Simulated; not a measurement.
# Pt5AsMnNi, LDA: a self-consistent calculation at fixed positions

Program: an electronic-structure code (development build), plane waves with its own PAW datasets. The cell is a crystal's, with a point defect. It was generated, and needn't be a real material.

## Input

Lengths are in Å, energies in eV and positions fractional. Keys for the starting density, mixing and convergence are left out.

```yaml
crystal:
  lattice:
    - [4.10837, 0.13556, 0.035115]
    - [0.13556, 4.029317, -0.035327]
    - [0.063354, -0.063736, 7.16229]
  atoms:
    - { symbol: Pt, position: [0.014844, 0.480102, 0.284584] }
    - { symbol: Pt, position: [0.494072, 0.043575, 0.271622] }
    - { symbol: Pt, position: [0.031838, 0.49376, 0.736958] }
    - { symbol: Pt, position: [0.555692, 0.004823, 0.726132] }
    - { symbol: Pt, position: [0.000106, 0.991999, 0.01308] }
    - { symbol: As, position: [0.035539, 0.971973, 0.506908] }
    - { symbol: Mn, position: [0.489113, 0.529053, 0.985208], spin: 4.5, spin_axis: [0.45179, 0.00674, 0.8921] }
    - { symbol: Ni, position: [0.414444, 0.592328, 0.510243], spin: 2, spin_axis: [0.44208, 0.02287, -0.89668] }
kpoints:
  mp_grid: { grid: [5, 5, 3], shift: [0.5, 0.0, 0.0] }
magnetization:
  noncollinear: true
  spin_orbit: false
scf:
  occupations: { method: fermi_dirac, width: 0.0689 }
hamiltonian:
  pseudopotentials: { kind: paw }
  xc: lda
basis:
  ecutwfc: 420
```

## Result

- Free energy: -75612.7169 eV per cell, -9451.5896 eV per atom (its zero depends on the PAW datasets)
- Energy extrapolated to zero smearing: -75612.6747 eV per cell
- Valence electrons: 138
- k-points at the start of the run: 38
- Spin: spinor wavefunctions
- Total spin moment of the cell: about (1.9, 0.0, 3.8) μB

Electrons near each atom are the smooth valence density's integral over a sphere (radii in Å: Pt 1.40, As 1.40, Mn 1.40, Ni 1.38). The spheres may overlap, only waves up to 11 Å⁻¹ are summed, and the values aren't ionic charges. The spin moments are the program's own, under a smooth weight round each atom that overlaps its neighbours', so an atom can show some of a neighbour's spin and they needn't add up to the total.

| Atom | Electrons | Spin moment (x, y, z), μB |
|---|---|---|
| Pt 1 | 17.16 | 0.02, 0.00, 0.05 |
| Pt 2 | 17.12 | 0.03, 0.00, 0.05 |
| Pt 3 | 17.20 | 0.04, 0.00, 0.09 |
| Pt 4 | 17.15 | 0.04, 0.00, 0.08 |
| Pt 5 | 17.00 | 0.07, 0.00, 0.15 |
| As 6 | 14.71 | 0.00, 0.00, 0.00 |
| Mn 7 | 14.24 | 1.58, 0.02, 3.20 |
| Ni 8 | 18.47 | -0.07, 0.00, -0.15 |

Long-wave Fourier components of the smooth valence density, as its integral over the cell times exp(-iG·r), in electrons:

| h k l | d, Å | Re | Im |
|---|---|---|---|
| 0 0 1 | 7.161 | -10.1 | 1.93 |
| 1 0 0 | 4.101 | 0.31 | -11.2 |
| 0 1 0 | 4.022 | -0.04 | 7.07 |
| 1 0 1 | 3.587 | 0.02 | 7.48 |
| 0 0 2 | 3.580 | 1.48 | 0.11 |
| 0 1 -1 | 3.535 | 7.57 | -4.11 |
| 1 0 -1 | 3.531 | 5.37 | 10.6 |
| 0 1 1 | 3.479 | -1.86 | -8.63 |
| 1 1 0 | 2.973 | 2.65 | 6.24 |
| 1 -1 0 | 2.780 | -4.74 | 14.8 |
| 1 1 -1 | 2.746 | 5.80 | -2.27 |
| 1 1 1 | 2.745 | -0.28 | 1.17 |
| 1 0 2 | 2.722 | -1.56 | -9.57 |
| 0 1 -2 | 2.699 | -3.14 | 20.8 |

This state isn't known to be the ground state.
